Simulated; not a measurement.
# Ba2, a composed functional: a self-consistent calculation at fixed positions

Program: an electronic-structure code (development build), plane waves with its own PAW datasets. The cell is a known structure type with other elements put in, at an estimated volume. It was generated, and needn't be a real material.

## Input

Lengths are in Å, energies in eV and positions fractional. Keys for the starting density, mixing and convergence are left out.

```yaml
crystal:
  lattice:
    - [2.398919, 4.155045, 0.0]
    - [-2.398919, 4.155045, 0.0]
    - [0.0, 0.0, 12.519669]
  atoms:
    - { symbol: Ba, position: [0.33333, 0.33334, 0.25] }
    - { symbol: Ba, position: [0.66666, 0.66667, 0.75] }
kpoints:
  mp_grid: { grid: [4, 4, 1], shift: [0, 0, 0] }
magnetization:
  spin_polarized: false
scf:
  occupations: { method: fermi_dirac }
hamiltonian:
  pseudopotentials: { kind: paw }
  xc:
    exchange: pbe
    correlation: pbe
    exx: [{ coeff: 0.234, omega: 0.673 }, { coeff: 0.087 }]
basis:
  ecutwfc: 420
```

## Result

The hybrid ran on the mesh above. Its free energy and density were then corrected to a 4×4×2 mesh, by adding the change that a PBE run showed between the two meshes.

- Free energy: -11905.7742 eV per cell, -5952.8871 eV per atom (its zero depends on the PAW datasets)
- Valence electrons: 20
- k-points at the start of the run: 4
- Spin: not polarised

Electrons near each atom are the smooth valence density's integral over a sphere (radii in Å: Ba 1.40). The spheres may overlap, only waves up to 11 Å⁻¹ are summed, and the values aren't ionic charges.

| Atom | Electrons |
|---|---|
| Ba 1 | 7.26 |
| Ba 2 | 7.26 |

Long-wave Fourier components of the smooth valence density, as its integral over the cell times exp(-iG·r), in electrons:

| h k l | d, Å | Re | Im |
|---|---|---|---|
| 0 0 2 | 6.260 | -14.6 | 0.00 |
| 0 1 0 | 4.155 | -5.12 | 0.00 |
| 1 0 0 | 4.155 | -5.12 | 0.00 |
| 1 1 0 | 4.155 | -5.12 | 0.00 |
| 1 0 1 | 3.943 | -8.46 | 0.00 |
| 1 0 -1 | 3.943 | 8.46 | 0.00 |
| 0 1 1 | 3.943 | -8.46 | 0.00 |
| 0 1 -1 | 3.943 | 8.46 | 0.00 |
| 1 1 1 | 3.943 | 8.46 | 0.00 |
| 1 1 -1 | 3.943 | -8.46 | 0.00 |
| 1 0 2 | 3.462 | 4.25 | 0.00 |
| 1 0 -2 | 3.462 | 4.25 | 0.00 |
| 0 1 2 | 3.462 | 4.25 | 0.00 |
| 0 1 -2 | 3.462 | 4.25 | 0.00 |

This state isn't known to be the ground state.
